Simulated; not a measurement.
# Pr2O2Br2, PBE: a self-consistent calculation at fixed positions

Program: an electronic-structure code (development build), plane waves with its own PAW datasets. The cell matches entry 2232654 of the Crystallography Open Database, at 1.009 times its volume per atom.

## Input

Lengths are in Å, energies in eV and positions fractional. Keys for the starting density, mixing and convergence are left out.

```yaml
crystal:
  lattice:
    - [4.07874, 0.0, 0.0]
    - [0.0, 4.07874, 0.0]
    - [0.0, 0.0, 7.48827]
  atoms:
    - { symbol: Pr, position: [0.25, 0.25, 0.15763] }
    - { symbol: Pr, position: [0.75, 0.75, 0.84237] }
    - { symbol: O, position: [0.75, 0.25, 0.0] }
    - { symbol: O, position: [0.25, 0.75, 0.0] }
    - { symbol: Br, position: [0.25, 0.25, 0.64087] }
    - { symbol: Br, position: [0.75, 0.75, 0.35913] }
kpoints:
  mp_grid: { grid: [5, 5, 3], shift: [0.5, 0.5, 0.5] }
magnetization:
  spin_polarized: false
scf:
  occupations: { method: fermi_dirac }
  lower_state_search: "off"
hamiltonian:
  pseudopotentials: { kind: paw }
  xc: pbe
basis:
  ecutwfc: 420
```

## Result

- Free energy: -20581.2835 eV per cell, -3430.2139 eV per atom (its zero depends on the PAW datasets)
- Energy extrapolated to zero smearing: -20580.7992 eV per cell
- Valence electrons: 52
- k-points at the start of the run: 12
- Spin: not polarised

Electrons near each atom are the smooth valence density's integral over a sphere (radii in Å: Pr 1.40, O 0.95, Br 1.40). The spheres may overlap, only waves up to 11 Å⁻¹ are summed, and the values aren't ionic charges.

| Atom | Electrons |
|---|---|
| Pr 1 | 10.44 |
| Pr 2 | 10.44 |
| O 3 | 5.69 |
| O 4 | 5.69 |
| Br 5 | 6.12 |
| Br 6 | 6.12 |

Long-wave Fourier components of the smooth valence density, as its integral over the cell times exp(-iG·r), in electrons:

| h k l | d, Å | Re | Im |
|---|---|---|---|
| 0 0 1 | 7.488 | 16.0 | 0.00 |
| 0 0 2 | 3.744 | 2.82 | 0.00 |
| 0 1 1 | 3.582 | -5.72 | 0.00 |
| 0 1 -1 | 3.582 | 5.72 | 0.00 |
| 1 0 1 | 3.582 | -5.72 | 0.00 |
| 1 0 -1 | 3.582 | 5.72 | 0.00 |
| 1 1 0 | 2.884 | -7.08 | 0.00 |
| 1 -1 0 | 2.884 | 7.08 | 0.00 |
| 0 1 2 | 2.758 | -13.9 | 0.00 |
| 0 1 -2 | 2.758 | 13.9 | 0.00 |
| 1 0 2 | 2.758 | -13.9 | 0.00 |
| 1 0 -2 | 2.758 | 13.9 | 0.00 |
| 1 1 1 | 2.691 | 6.04 | 0.00 |
| 1 1 -1 | 2.691 | 6.04 | 0.00 |

This state isn't known to be the ground state.
